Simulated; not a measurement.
# Ir4O8, PBE: a self-consistent calculation at fixed positions

Program: an electronic-structure code (development build), plane waves with its own PAW datasets. The cell is a slab in vacuum. It was generated, and needn't be a real material.

## Input

Lengths are in Å, energies in eV and positions fractional. Keys for the starting density, mixing and convergence are left out.

```yaml
crystal:
  lattice:
    - [4.451297, 0.0, 0.0]
    - [-0.009981, 4.443319, 0.0]
    - [0.0, 0.0, 21.88051147]
  atoms:
    - { symbol: Ir, position: [0.008464, 0.011183, 0.46463426] }
    - { symbol: Ir, position: [0.999527, 0.991436, 0.60391334] }
    - { symbol: Ir, position: [0.516773, 0.51783, 0.38847355] }
    - { symbol: Ir, position: [0.510005, 0.508932, 0.53892428] }
    - { symbol: O, position: [0.30682, 0.30385, 0.46923734] }
    - { symbol: O, position: [0.302701, 0.310487, 0.60323955] }
    - { symbol: O, position: [0.193179, 0.826228, 0.38882653] }
    - { symbol: O, position: [0.169925, 0.822365, 0.53529379] }
    - { symbol: O, position: [0.703915, 0.686194, 0.46169279] }
    - { symbol: O, position: [0.668681, 0.701316, 0.61152645] }
    - { symbol: O, position: [0.807239, 0.18652, 0.39667411] }
    - { symbol: O, position: [0.828249, 0.186223, 0.5389319] }
kpoints:
  mp_grid: { grid: [4, 4, 1], shift: [0.5, 0.0, 0.0] }
magnetization:
  spin_polarized: false
scf:
  occupations: { method: fermi_dirac }
  lower_state_search: "off"
hamiltonian:
  pseudopotentials: { kind: paw }
  xc: pbe
efield:
  axis: 3
  dipole_correction: true
basis:
  ecutwfc: 420
```

## Result

- Free energy: -52262.6905 eV per cell, -4355.2242 eV per atom (its zero depends on the PAW datasets)
- Energy extrapolated to zero smearing: -52262.5257 eV per cell
- Valence electrons: 116
- k-points at the start of the run: 8
- Spin: not polarised

Electrons near each atom are the smooth valence density's integral over a sphere (radii in Å: Ir 1.40, O 0.95). The spheres may overlap, only waves up to 11 Å⁻¹ are summed, and the values aren't ionic charges.

| Atom | Electrons |
|---|---|
| Ir 1 | 16.92 |
| Ir 2 | 16.60 |
| Ir 3 | 15.95 |
| Ir 4 | 16.54 |
| O 5 | 5.75 |
| O 6 | 5.68 |
| O 7 | 5.57 |
| O 8 | 5.86 |
| O 9 | 5.74 |
| O 10 | 5.65 |
| O 11 | 5.66 |
| O 12 | 5.85 |

Long-wave Fourier components of the smooth valence density, as its integral over the cell times exp(-iG·r), in electrons:

| h k l | d, Å | Re | Im |
|---|---|---|---|
| 0 0 1 | 21.881 | -101 | -0.08 |
| 0 0 2 | 10.940 | 62.1 | -0.63 |
| 0 0 3 | 7.293 | -17.5 | 2.14 |
| 0 0 4 | 5.470 | -15.0 | -3.61 |
| 1 0 0 | 4.451 | 1.04 | 1.29 |
| 0 1 0 | 4.443 | 1.43 | 1.71 |
| 0 0 5 | 4.376 | 26.0 | 3.93 |
| 1 0 1 | 4.362 | -1.03 | 5.76 |
| 1 0 -1 | 4.362 | -2.11 | -7.63 |
| 0 1 1 | 4.354 | -1.33 | 5.76 |
| 0 1 -1 | 4.354 | -1.93 | -7.53 |
| 1 0 2 | 4.123 | 1.65 | -8.68 |
| 1 0 -2 | 4.123 | 3.76 | 8.76 |
| 0 1 2 | 4.117 | 1.60 | -9.64 |

This state isn't known to be the ground state.
